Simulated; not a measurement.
# VO3Hg, a composed functional: a self-consistent calculation at fixed positions

Program: an electronic-structure code (development build), plane waves with its own PAW datasets. The cell is a known structure type with other elements put in, at an estimated volume. It was generated, and needn't be a real material.

## Input

Lengths are in Å, energies in eV and positions fractional. Keys for the starting density, mixing and convergence are left out.

```yaml
crystal:
  lattice:
    - [3.8446197, 0.0, 0.0]
    - [0.02683997, 3.84452253, 0.0]
    - [0.02683997, 0.02665554, 3.84443428]
  atoms:
    - { symbol: V, position: [0.5, 0.5, 0.5], spin: 2.0 }
    - { symbol: O, position: [0.0, 0.5, 0.5] }
    - { symbol: O, position: [0.5, 0.0, 0.5] }
    - { symbol: O, position: [0.5, 0.5, 0.0] }
    - { symbol: Hg, position: [0.0, 0.0, 0.0] }
kpoints:
  mp_grid: { grid: [5, 5, 5], shift: [0, 0, 0] }
magnetization:
  spin_polarized: true
scf:
  occupations: { method: fermi_dirac }
hamiltonian:
  pseudopotentials: { kind: paw }
  xc:
    exchange: pbe
    correlation: pbe
    exx: { coeff: 0.23, omega: 0.286 }
basis:
  ecutwfc: 420
```

## Result

- Free energy: -18428.3223 eV per cell, -3685.6645 eV per atom (its zero depends on the PAW datasets)
- Energy extrapolated to zero smearing: -18428.3099 eV per cell
- Valence electrons: 51
- k-points at the start of the run: 19
- Spin: collinear
- Total spin moment of the cell: about 1.0 μB

Electrons near each atom are the smooth valence density's integral over a sphere (radii in Å: V 1.40, O 0.95, Hg 1.40). The spheres may overlap, only waves up to 11 Å⁻¹ are summed, and the values aren't ionic charges. The spin moments are the program's own, from other spheres that don't overlap.

| Atom | Electrons | Spin moment, μB |
|---|---|---|
| V 1 | 13.31 | 0.75 |
| O 2 | 5.71 | -0.02 |
| O 3 | 5.71 | -0.02 |
| O 4 | 5.71 | -0.02 |
| Hg 5 | 18.20 | 0.04 |

Long-wave Fourier components of the smooth valence density, as the integral over the cell of the density times exp(-iG·r), in electrons:

| h k l | d, Å | Re | Im |
|---|---|---|---|
| 0 1 0 | 3.844 | 0.19 | 0.00 |
| 1 0 0 | 3.844 | 0.20 | 0.00 |
| 0 0 1 | 3.844 | 0.20 | 0.00 |
| 0 1 1 | 2.728 | 14.8 | 0.00 |
| 1 0 1 | 2.728 | 14.8 | 0.00 |
| 1 1 0 | 2.728 | 14.8 | 0.00 |
| 1 -1 0 | 2.709 | 14.7 | 0.00 |
| 0 1 -1 | 2.709 | 14.7 | 0.00 |
| 1 0 -1 | 2.709 | 14.8 | 0.00 |
| 1 1 1 | 2.235 | 13.3 | 0.00 |
| 1 -1 1 | 2.215 | 13.3 | 0.00 |
| 1 -1 -1 | 2.215 | 13.2 | 0.00 |
| 1 1 -1 | 2.215 | 13.2 | 0.00 |
| 0 2 0 | 1.922 | 21.3 | 0.00 |

This state isn't known to be the ground state. A hybrid can settle in a wrong state on a partly filled d or f shell, so these values are doubtful.
